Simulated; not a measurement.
# B8Gd4, a composed functional: a self-consistent calculation at fixed positions

Program: an electronic-structure code (development build), plane waves with its own PAW datasets. The cell is a slab in vacuum. It was generated, and needn't be a real material.

## Input

Lengths are in Å, energies in eV and positions fractional. Keys for the starting density, mixing and convergence are left out.

```yaml
crystal:
  lattice:
    - [3.878995, 0.0, 0.0]
    - [-0.321274, 3.312674, 0.0]
    - [0.0, 0.0, 27.58959254]
  atoms:
    - { symbol: B, position: [0.44431, 0.400934, 0.30808719] }
    - { symbol: B, position: [0.47614, 0.861234, 0.41355815] }
    - { symbol: B, position: [0.474882, 0.308601, 0.52132565] }
    - { symbol: B, position: [0.377167, 0.772754, 0.62513419] }
    - { symbol: B, position: [0.499204, 0.84213, 0.3468695] }
    - { symbol: B, position: [0.445816, 0.397419, 0.45501233] }
    - { symbol: B, position: [0.419927, 0.829977, 0.56009339] }
    - { symbol: B, position: [0.389584, 0.283302, 0.6591152] }
    - { symbol: Gd, position: [0.977641, 0.408594, 0.38168087] }
    - { symbol: Gd, position: [0.901907, 0.82127, 0.47993488] }
    - { symbol: Gd, position: [0.906197, 0.256408, 0.59252253] }
    - { symbol: Gd, position: [0.849639, 0.736095, 0.69191281] }
kpoints:
  mp_grid: { grid: [5, 5, 1], shift: [0.0, 0.5, 0.0] }
magnetization:
  spin_polarized: false
scf:
  occupations: { method: fermi_dirac }
hamiltonian:
  pseudopotentials: { kind: paw }
  xc: { exchange: r2scan, correlation: pbe }
efield:
  axis: 3
  dipole_correction: true
basis:
  ecutwfc: 500
```

## Result

- Free energy: -38599.5074 eV per cell, -3216.6256 eV per atom (its zero depends on the PAW datasets)
- Energy extrapolated to zero smearing: -38599.2571 eV per cell
- Valence electrons: 96
- k-points at the start of the run: 13
- Spin: not polarised

Electrons near each atom are the smooth valence density's integral over a sphere (radii in Å: B 1.15, Gd 1.40). The spheres may overlap, only waves up to 11 Å⁻¹ are summed, and the values aren't ionic charges.

| Atom | Electrons |
|---|---|
| B 1 | 2.32 |
| B 2 | 2.95 |
| B 3 | 2.88 |
| B 4 | 3.06 |
| B 5 | 2.85 |
| B 6 | 2.98 |
| B 7 | 2.91 |
| B 8 | 2.88 |
| Gd 9 | 16.04 |
| Gd 10 | 16.15 |
| Gd 11 | 16.11 |
| Gd 12 | 16.00 |

Long-wave Fourier components of the smooth valence density, as its integral over the cell times exp(-iG·r), in electrons:

| h k l | d, Å | Re | Im |
|---|---|---|---|
| 0 0 1 | 27.590 | -69.7 | 10.7 |
| 0 0 2 | 13.795 | 16.6 | -5.52 |
| 0 0 3 | 9.197 | 17.0 | -8.85 |
| 0 0 4 | 6.897 | -15.0 | 13.0 |
| 0 0 5 | 5.518 | -0.33 | -1.81 |
| 0 0 6 | 4.598 | 4.73 | -8.37 |
| 0 0 7 | 3.941 | -0.08 | 1.41 |
| 1 0 0 | 3.861 | 27.0 | 21.0 |
| 1 0 1 | 3.824 | -30.2 | -10.0 |
| 1 0 -1 | 3.824 | -10.9 | -18.5 |
| 1 0 2 | 3.718 | 14.0 | 1.24 |
| 1 0 -2 | 3.718 | -0.71 | 2.56 |
| 1 0 3 | 3.560 | 7.21 | -3.85 |
| 1 0 -3 | 3.560 | 0.95 | 9.44 |

This state isn't known to be the ground state.
